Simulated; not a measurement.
# O4K2Ni2, PBE with spin-orbit coupling: a self-consistent calculation at fixed positions

Program: an electronic-structure code (development build), plane waves with its own PAW datasets. The cell is a known structure type with other elements put in, at an estimated volume. It was generated, and needn't be a real material.

## Input

Lengths are in Å, energies in eV and positions fractional. Keys for the starting density, mixing and convergence are left out.

```yaml
crystal:
  lattice:
    - [3.828477, 0.0, 0.0]
    - [0.0, 3.828477, 0.0]
    - [0.0, 0.0, 7.944266]
  atoms:
    - { symbol: O, position: [0.75, 0.25, 0.0] }
    - { symbol: O, position: [0.25, 0.75, 0.0] }
    - { symbol: K, position: [0.25, 0.25, 0.6598] }
    - { symbol: K, position: [0.75, 0.75, 0.3402] }
    - { symbol: Ni, position: [0.25, 0.25, 0.0768], spin: 2, spin_axis: [0.0, 0.0, 1.0] }
    - { symbol: Ni, position: [0.75, 0.75, 0.9232], spin: -2, spin_axis: [0.0, 0.0, 1.0] }
    - { symbol: O, position: [0.25, 0.25, 0.3188] }
    - { symbol: O, position: [0.75, 0.75, 0.6812] }
kpoints:
  mp_grid: { grid: [5, 5, 3], shift: [0.0, 0.0, 0.0] }
magnetization:
  noncollinear: true
  spin_orbit: true
scf:
  occupations: { method: fermi_dirac }
hamiltonian:
  pseudopotentials: { kind: paw_fr }
  xc: pbe
basis:
  ecutwfc: 420
```

## Result

- Free energy: -17022.7849 eV per cell, -2127.8481 eV per atom (its zero depends on the PAW datasets)
- Energy extrapolated to zero smearing: -17022.6844 eV per cell
- Valence electrons: 78
- k-points at the start of the run: 13
- Spin: spinor wavefunctions
- Total spin moment of the cell: about (0.0, 0.0, 0.0) μB

Electrons near each atom are the smooth valence density's integral over a sphere (radii in Å: O 0.95, K 1.40, Ni 1.38). The spheres may overlap, only waves up to 11 Å⁻¹ are summed, and the values aren't ionic charges. The spin moments are the program's own, under a smooth weight round each atom that overlaps its neighbours', so an atom can show some of a neighbour's spin and they needn't add up to the total.

| Atom | Electrons | Spin moment (x, y, z), μB |
|---|---|---|
| O 1 | 5.63 | 0.00, 0.00, 0.00 |
| O 2 | 5.63 | 0.00, 0.00, 0.00 |
| K 3 | 7.87 | 0.00, 0.00, 0.00 |
| K 4 | 7.87 | 0.00, 0.00, 0.00 |
| Ni 5 | 17.90 | 0.00, 0.00, 1.38 |
| Ni 6 | 17.90 | 0.00, 0.00, -1.38 |
| O 7 | 5.51 | 0.00, 0.00, 0.59 |
| O 8 | 5.51 | 0.00, 0.00, -0.59 |

Long-wave Fourier components of the smooth valence density, as its integral over the cell times exp(-iG·r), in electrons:

| h k l | d, Å | Re | Im |
|---|---|---|---|
| 0 0 1 | 7.944 | 28.2 | 0.00 |
| 0 0 2 | 3.972 | 15.1 | 0.00 |
| 0 1 1 | 3.449 | -12.6 | 0.00 |
| 0 1 -1 | 3.449 | 12.6 | 0.00 |
| 1 0 1 | 3.449 | -12.6 | 0.00 |
| 1 0 -1 | 3.449 | 12.6 | 0.00 |
| 0 1 2 | 2.756 | -23.3 | 0.00 |
| 0 1 -2 | 2.756 | 23.3 | 0.00 |
| 1 0 2 | 2.756 | -23.3 | 0.00 |
| 1 0 -2 | 2.756 | 23.3 | 0.00 |
| 1 1 0 | 2.707 | -34.7 | 0.00 |
| 1 -1 0 | 2.707 | 34.7 | 0.00 |
| 0 0 3 | 2.648 | 28.1 | 0.00 |
| 1 1 1 | 2.562 | -6.07 | 0.00 |

This state isn't known to be the ground state.
